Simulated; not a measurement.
# V2Cl2O2, PBE +U: a self-consistent calculation at fixed positions

Program: an electronic-structure code (development build), plane waves with its own PAW datasets. The cell is strained, with displaced atoms. It was generated, and needn't be a real material.

## Input

Lengths are in Å, energies in eV and positions fractional. Keys for the starting density, mixing and convergence are left out.

```yaml
crystal:
  lattice:
    - [3.771875, -0.055516, 0.011848]
    - [-0.048466, 3.300938, -0.023814]
    - [0.024792, -0.057082, 8.012276]
  atoms:
    - { symbol: V, position: [0.026103, 0.479448, 0.126371] }
    - { symbol: V, position: [0.487294, 0.980292, 0.894362] }
    - { symbol: Cl, position: [0.9803, 0.047292, 0.32737] }
    - { symbol: Cl, position: [0.471966, 0.511051, 0.688614] }
    - { symbol: O, position: [0.989099, 0.008111, 0.937091] }
    - { symbol: O, position: [0.526161, 0.475255, 0.055372] }
kpoints:
  mp_grid: { grid: [5, 6, 3], shift: [0.0, 0.5, 0.0] }
magnetization:
  spin_polarized: true
scf:
  occupations: { method: gaussian, width: 0.0184 }
hamiltonian:
  pseudopotentials: { kind: paw }
  xc: pbe
  hubbard:
    projectors: all-electron-ortho-atomic
    sites: [{ species: V, l: d, u_eff: 4.4 }]
basis:
  ecutwfc: 420
```

## Result

- Free energy: -9118.7368 eV per cell, -1519.7895 eV per atom (its zero depends on the PAW datasets)
- Energy extrapolated to zero smearing: -9118.7368 eV per cell
- Valence electrons: 52
- k-points at the start of the run: 45
- Spin: collinear
- Total spin moment of the cell: about 4.0 μB

Electrons near each atom are the smooth valence density's integral over a sphere (radii in Å: V 1.40, Cl 1.28, O 0.95). The spheres may overlap, only waves up to 11 Å⁻¹ are summed, and the values aren't ionic charges. The spin moments are the program's own, from other spheres that don't overlap.

| Atom | Electrons | Spin moment, μB |
|---|---|---|
| V 1 | 12.47 | 1.55 |
| V 2 | 12.72 | 1.49 |
| Cl 3 | 6.34 | -0.02 |
| Cl 4 | 6.33 | -0.01 |
| O 5 | 5.78 | -0.01 |
| O 6 | 5.80 | -0.02 |

Long-wave Fourier components of the smooth valence density, as its integral over the cell times exp(-iG·r), in electrons:

| h k l | d, Å | Re | Im |
|---|---|---|---|
| 0 0 1 | 8.011 | 23.2 | -0.57 |
| 0 0 2 | 4.006 | 3.62 | 0.67 |
| 1 0 0 | 3.771 | -0.01 | -1.35 |
| 1 0 1 | 3.419 | -0.57 | -16.2 |
| 1 0 -1 | 3.404 | -1.90 | 15.1 |
| 0 1 0 | 3.300 | -0.11 | -1.94 |
| 0 1 -1 | 3.066 | 3.20 | -8.17 |
| 0 1 1 | 3.036 | -2.27 | 7.31 |
| 1 0 2 | 2.754 | -2.89 | -4.14 |
| 1 0 -2 | 2.737 | -0.74 | 5.69 |
| 0 0 3 | 2.671 | 0.59 | 1.14 |
| 0 1 -2 | 2.565 | 3.37 | -23.6 |
| 0 1 2 | 2.529 | 0.83 | 23.2 |
| 1 -1 0 | 2.520 | -1.45 | 3.36 |

This state isn't known to be the ground state.
